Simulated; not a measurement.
# F6K2Ir, PBE: a self-consistent calculation at fixed positions

Program: an electronic-structure code (development build), plane waves with its own PAW datasets. The cell matches entry 1531415 of the Crystallography Open Database, at 1.013 times its volume per atom.

## Input

Lengths are in Å, energies in eV and positions fractional. Keys for the starting density, mixing and convergence are left out.

```yaml
crystal:
  lattice:
    - [5.814384, 0.0, 0.0]
    - [-2.907192, 5.035406, 0.0]
    - [0.0, 0.0, 4.671154]
  atoms:
    - { symbol: F, position: [0.1626, 0.8374, 0.226] }
    - { symbol: F, position: [0.1626, 0.3252, 0.226] }
    - { symbol: F, position: [0.6748, 0.8374, 0.226] }
    - { symbol: F, position: [0.8374, 0.1626, 0.774] }
    - { symbol: F, position: [0.3252, 0.1626, 0.774] }
    - { symbol: F, position: [0.8374, 0.6748, 0.774] }
    - { symbol: K, position: [0.3333, 0.6667, 0.7088] }
    - { symbol: K, position: [0.6667, 0.3333, 0.2912] }
    - { symbol: Ir, position: [0.0, 0.0, 0.0] }
kpoints:
  mp_grid: { grid: [4, 4, 4], shift: [0.0, 0.0, 0.5] }
magnetization:
  spin_polarized: false
scf:
  occupations: { method: fermi_dirac }
  lower_state_search: "off"
hamiltonian:
  pseudopotentials: { kind: paw }
  xc: pbe
basis:
  ecutwfc: 420
```

## Result

- Free energy: -19864.1731 eV per cell, -2207.1303 eV per atom (its zero depends on the PAW datasets)
- Energy extrapolated to zero smearing: -19864.0473 eV per cell
- Valence electrons: 77
- k-points at the start of the run: 20
- Spin: not polarised

Electrons near each atom are the smooth valence density's integral over a sphere (radii in Å: F 0.96, K 1.40, Ir 1.40). The spheres may overlap, only waves up to 11 Å⁻¹ are summed, and the values aren't ionic charges.

| Atom | Electrons |
|---|---|
| F 1 | 6.71 |
| F 2 | 6.71 |
| F 3 | 6.71 |
| F 4 | 6.71 |
| F 5 | 6.71 |
| F 6 | 6.71 |
| K 7 | 7.82 |
| K 8 | 7.82 |
| Ir 9 | 16.52 |

Long-wave Fourier components of the smooth valence density, as its integral over the cell times exp(-iG·r), in electrons:

| h k l | d, Å | Re | Im |
|---|---|---|---|
| 0 1 0 | 5.035 | 14.2 | 0.00 |
| 1 0 0 | 5.035 | 14.2 | 0.00 |
| 1 -1 0 | 5.035 | 14.1 | 0.00 |
| 0 0 1 | 4.671 | 15.3 | 0.00 |
| 0 1 1 | 3.425 | 13.2 | 0.00 |
| 0 1 -1 | 3.425 | 13.3 | 0.00 |
| 1 0 1 | 3.425 | 13.3 | 0.00 |
| 1 0 -1 | 3.425 | 13.2 | 0.00 |
| 1 -1 1 | 3.425 | 13.2 | 0.00 |
| 1 -1 -1 | 3.425 | 13.3 | 0.00 |
| 1 1 0 | 2.907 | 8.54 | 0.00 |
| 1 -2 0 | 2.907 | 8.54 | 0.00 |
| 2 -1 0 | 2.907 | 8.54 | 0.00 |
| 0 2 0 | 2.518 | -10.8 | 0.00 |

This state isn't known to be the ground state.
